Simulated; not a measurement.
# GeSrP2O8, PBE: a self-consistent calculation at fixed positions

Program: an electronic-structure code (development build), plane waves with its own PAW datasets. The cell is strained, with displaced atoms. It was generated, and needn't be a real material.

## Input

Lengths are in Å, energies in eV and positions fractional. Keys for the starting density, mixing and convergence are left out.

```yaml
crystal:
  lattice:
    - [3.977814, 2.567571, 0.014943]
    - [4.009928, -2.617394, 0.025006]
    - [0.491952, 0.011258, -7.489803]
  atoms:
    - { symbol: Ge, position: [0.98549, 0.018121, 0.989601] }
    - { symbol: Sr, position: [0.987835, 0.014695, 0.505507] }
    - { symbol: P, position: [0.371311, 0.361857, 0.794813] }
    - { symbol: P, position: [0.627951, 0.61907, 0.214393] }
    - { symbol: O, position: [0.235026, 0.206878, 0.968643] }
    - { symbol: O, position: [0.753618, 0.79482, 0.036512] }
    - { symbol: O, position: [0.314143, 0.33263, 0.593902] }
    - { symbol: O, position: [0.696646, 0.711437, 0.420411] }
    - { symbol: O, position: [0.723303, 0.228181, 0.809515] }
    - { symbol: O, position: [0.782106, 0.271887, 0.173397] }
    - { symbol: O, position: [0.267108, 0.747111, 0.175134] }
    - { symbol: O, position: [0.254958, 0.704209, 0.821607] }
kpoints:
  mp_grid: { grid: [4, 4, 3], shift: [0.5, 0.0, 0.5] }
magnetization:
  spin_polarized: false
scf:
  occupations: { method: fermi_dirac }
  lower_state_search: "off"
hamiltonian:
  pseudopotentials: { kind: paw }
  xc: pbe
basis:
  ecutwfc: 420
```

## Result

- Free energy: -13895.6194 eV per cell, -1157.9683 eV per atom (its zero depends on the PAW datasets)
- Energy extrapolated to zero smearing: -13895.6194 eV per cell
- Valence electrons: 82
- k-points at the start of the run: 24
- Spin: not polarised

Electrons near each atom are the smooth valence density's integral over a sphere (radii in Å: Ge 1.40, Sr 1.40, P 1.39, O 0.95). The spheres may overlap, only waves up to 11 Å⁻¹ are summed, and the values aren't ionic charges.

| Atom | Electrons |
|---|---|
| Ge 1 | 14.67 |
| Sr 2 | 7.95 |
| P 3 | 9.04 |
| P 4 | 7.69 |
| O 5 | 5.85 |
| O 6 | 5.77 |
| O 7 | 5.81 |
| O 8 | 5.66 |
| O 9 | 5.99 |
| O 10 | 5.94 |
| O 11 | 5.84 |
| O 12 | 5.94 |

Long-wave Fourier components of the smooth valence density, as its integral over the cell times exp(-iG·r), in electrons:

| h k l | d, Å | Re | Im |
|---|---|---|---|
| 0 0 1 | 7.492 | 17.6 | 1.62 |
| 0 1 0 | 4.372 | 11.1 | -1.57 |
| 1 0 0 | 4.322 | 9.95 | 1.43 |
| 1 1 0 | 3.986 | 19.1 | 1.37 |
| 0 1 1 | 3.826 | 19.6 | -0.97 |
| 1 0 1 | 3.803 | 17.4 | -0.96 |
| 0 0 2 | 3.746 | 13.4 | -0.41 |
| 0 1 -1 | 3.728 | -1.41 | -1.38 |
| 1 0 -1 | 3.686 | -2.31 | 0.44 |
| 1 1 1 | 3.611 | -1.37 | 0.21 |
| 1 1 -1 | 3.434 | 20.4 | -2.40 |
| 0 1 2 | 2.888 | 13.6 | 1.71 |
| 1 0 2 | 2.882 | 12.2 | 1.81 |
| 1 1 2 | 2.816 | -5.56 | -1.35 |

This state isn't known to be the ground state.
